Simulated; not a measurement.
# Sn4Hf4, PBE: a self-consistent calculation at fixed positions

Program: an electronic-structure code (development build), plane waves with its own PAW datasets. The cell is strained, with displaced atoms. It was generated, and needn't be a real material.

## Input

Lengths are in Å, energies in eV and positions fractional. Keys for the starting density, mixing and convergence are left out.

```yaml
crystal:
  lattice:
    - [5.547918, -0.001643, -0.161709]
    - [-0.001643, 5.297353, -0.023688]
    - [-0.161709, -0.023688, 5.430153]
  atoms:
    - { symbol: Sn, position: [0.838783, 0.868557, 0.847791] }
    - { symbol: Sn, position: [0.65464, 0.138573, 0.340074] }
    - { symbol: Sn, position: [0.36568, 0.663362, 0.159101] }
    - { symbol: Sn, position: [0.135532, 0.346107, 0.666664] }
    - { symbol: Hf, position: [0.136389, 0.161386, 0.15547] }
    - { symbol: Hf, position: [0.338124, 0.86072, 0.647088] }
    - { symbol: Hf, position: [0.64477, 0.336477, 0.833184] }
    - { symbol: Hf, position: [0.851288, 0.661045, 0.327643] }
kpoints:
  mp_grid: { grid: [3, 4, 4], shift: [0.5, 0.5, 0.0] }
magnetization:
  spin_polarized: false
scf:
  occupations: { method: fermi_dirac, width: 0.0402 }
  lower_state_search: "off"
hamiltonian:
  pseudopotentials: { kind: paw }
  xc: pbe
basis:
  ecutwfc: 420
```

## Result

- Free energy: -86982.5147 eV per cell, -10872.8143 eV per atom (its zero depends on the PAW datasets)
- Energy extrapolated to zero smearing: -86982.4961 eV per cell
- Valence electrons: 160
- k-points at the start of the run: 24
- Spin: not polarised

Electrons near each atom are the smooth valence density's integral over a sphere (radii in Å: Sn 1.40, Hf 1.40). The spheres may overlap, only waves up to 11 Å⁻¹ are summed, and the values aren't ionic charges.

| Atom | Electrons |
|---|---|
| Sn 1 | 12.66 |
| Sn 2 | 12.62 |
| Sn 3 | 12.58 |
| Sn 4 | 12.61 |
| Hf 5 | 24.16 |
| Hf 6 | 24.12 |
| Hf 7 | 24.14 |
| Hf 8 | 24.15 |

Long-wave Fourier components of the smooth valence density, as its integral over the cell times exp(-iG·r), in electrons:

| h k l | d, Å | Re | Im |
|---|---|---|---|
| 1 0 0 | 5.541 | 2.05 | 1.75 |
| 0 0 1 | 5.423 | 0.67 | -1.09 |
| 0 1 0 | 5.297 | 5.47 | -1.97 |
| 1 0 -1 | 3.995 | -0.68 | 23.0 |
| 1 -1 0 | 3.831 | -0.48 | -15.3 |
| 1 1 0 | 3.827 | 0.26 | -18.2 |
| 0 1 -1 | 3.806 | -6.84 | -19.9 |
| 0 1 1 | 3.773 | 3.80 | -17.0 |
| 1 0 1 | 3.766 | 3.01 | -18.0 |
| 1 1 -1 | 3.199 | 18.8 | -21.0 |
| 1 -1 -1 | 3.181 | 18.1 | 25.7 |
| 1 -1 1 | 3.079 | 24.1 | -18.8 |
| 1 1 1 | 3.060 | 15.3 | 22.6 |
| 2 0 0 | 2.770 | -26.5 | -2.03 |

This state isn't known to be the ground state.
